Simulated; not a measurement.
# Sb4Cu4S8, PBE: a self-consistent calculation at fixed positions

Program: an electronic-structure code (development build), plane waves with its own PAW datasets. The cell is a known structure type with other elements put in, then strained and with its atoms displaced. It was generated, and needn't be a real material.

## Input

Lengths are in Å, energies in eV and positions fractional. Keys for the starting density, mixing and convergence are left out.

```yaml
crystal:
  lattice:
    - [6.179435, -0.085204, -0.011997]
    - [-0.09388, 6.920915, -0.067761]
    - [-0.989887, -0.050198, 6.471195]
  atoms:
    - { symbol: Sb, position: [0.833191, 0.051735, 0.195628] }
    - { symbol: Sb, position: [0.193487, 0.559035, 0.290518] }
    - { symbol: Sb, position: [0.164667, 0.942758, 0.817185] }
    - { symbol: Sb, position: [0.813318, 0.455541, 0.693639] }
    - { symbol: Cu, position: [0.424587, 0.160806, 0.444734] }
    - { symbol: Cu, position: [0.590522, 0.646023, 0.032631] }
    - { symbol: Cu, position: [0.612367, 0.810069, 0.573539] }
    - { symbol: Cu, position: [0.407899, 0.371743, 0.958036] }
    - { symbol: S, position: [0.373584, 0.597159, 0.703658] }
    - { symbol: S, position: [0.583405, 0.133194, 0.833413] }
    - { symbol: S, position: [0.592445, 0.39003, 0.288515] }
    - { symbol: S, position: [0.385349, 0.880947, 0.175292] }
    - { symbol: S, position: [0.10192, 0.225698, 0.511425] }
    - { symbol: S, position: [0.915908, 0.765545, 0.992051] }
    - { symbol: S, position: [0.91236, 0.770632, 0.504892] }
    - { symbol: S, position: [0.067715, 0.256946, 0.008308] }
kpoints:
  mp_grid: { grid: [3, 3, 3], shift: [0.0, 0.5, 0.0] }
magnetization:
  spin_polarized: false
scf:
  occupations: { method: fermi_dirac }
  lower_state_search: "off"
hamiltonian:
  pseudopotentials: { kind: paw }
  xc: pbe
basis:
  ecutwfc: 420
```

## Result

- Free energy: -59653.8918 eV per cell, -3728.3682 eV per atom (its zero depends on the PAW datasets)
- Energy extrapolated to zero smearing: -59653.8775 eV per cell
- Valence electrons: 184
- k-points at the start of the run: 14
- Spin: not polarised

Electrons near each atom are the smooth valence density's integral over a sphere (radii in Å: Sb 1.40, Cu 1.40, S 1.32). The spheres may overlap, only waves up to 11 Å⁻¹ are summed, and the values aren't ionic charges.

| Atom | Electrons |
|---|---|
| Sb 1 | 13.06 |
| Sb 2 | 12.90 |
| Sb 3 | 13.10 |
| Sb 4 | 12.89 |
| Cu 5 | 18.73 |
| Cu 6 | 18.95 |
| Cu 7 | 18.84 |
| Cu 8 | 19.14 |
| S 9 | 5.44 |
| S 10 | 5.41 |
| S 11 | 5.48 |
| S 12 | 5.40 |
| S 13 | 5.45 |
| S 14 | 5.63 |
| S 15 | 5.68 |
| S 16 | 5.50 |

Long-wave Fourier components of the smooth valence density, as the integral over the cell of the density times exp(-iG·r), in electrons:

| h k l | d, Å | Re | Im |
|---|---|---|---|
| 0 1 0 | 6.918 | -6.49 | 3.65 |
| 0 0 1 | 6.468 | 5.94 | 2.43 |
| 1 0 0 | 6.104 | -35.1 | 1.63 |
| 1 0 -1 | 4.825 | 3.16 | -2.91 |
| 0 1 -1 | 4.772 | -10.8 | 2.95 |
| 0 1 1 | 4.679 | -22.8 | -1.16 |
| 1 -1 0 | 4.647 | 29.0 | -0.18 |
| 1 1 0 | 4.511 | -8.69 | 2.31 |
| 1 0 1 | 4.134 | -5.58 | -3.90 |
| 1 -1 -1 | 3.974 | 7.71 | -0.80 |
| 1 1 -1 | 3.941 | 9.31 | 1.94 |
| 1 -1 1 | 3.601 | 43.9 | 7.35 |
| 1 1 1 | 3.498 | 55.8 | -3.75 |
| 0 2 0 | 3.459 | -3.07 | -2.81 |

This state isn't known to be the ground state.
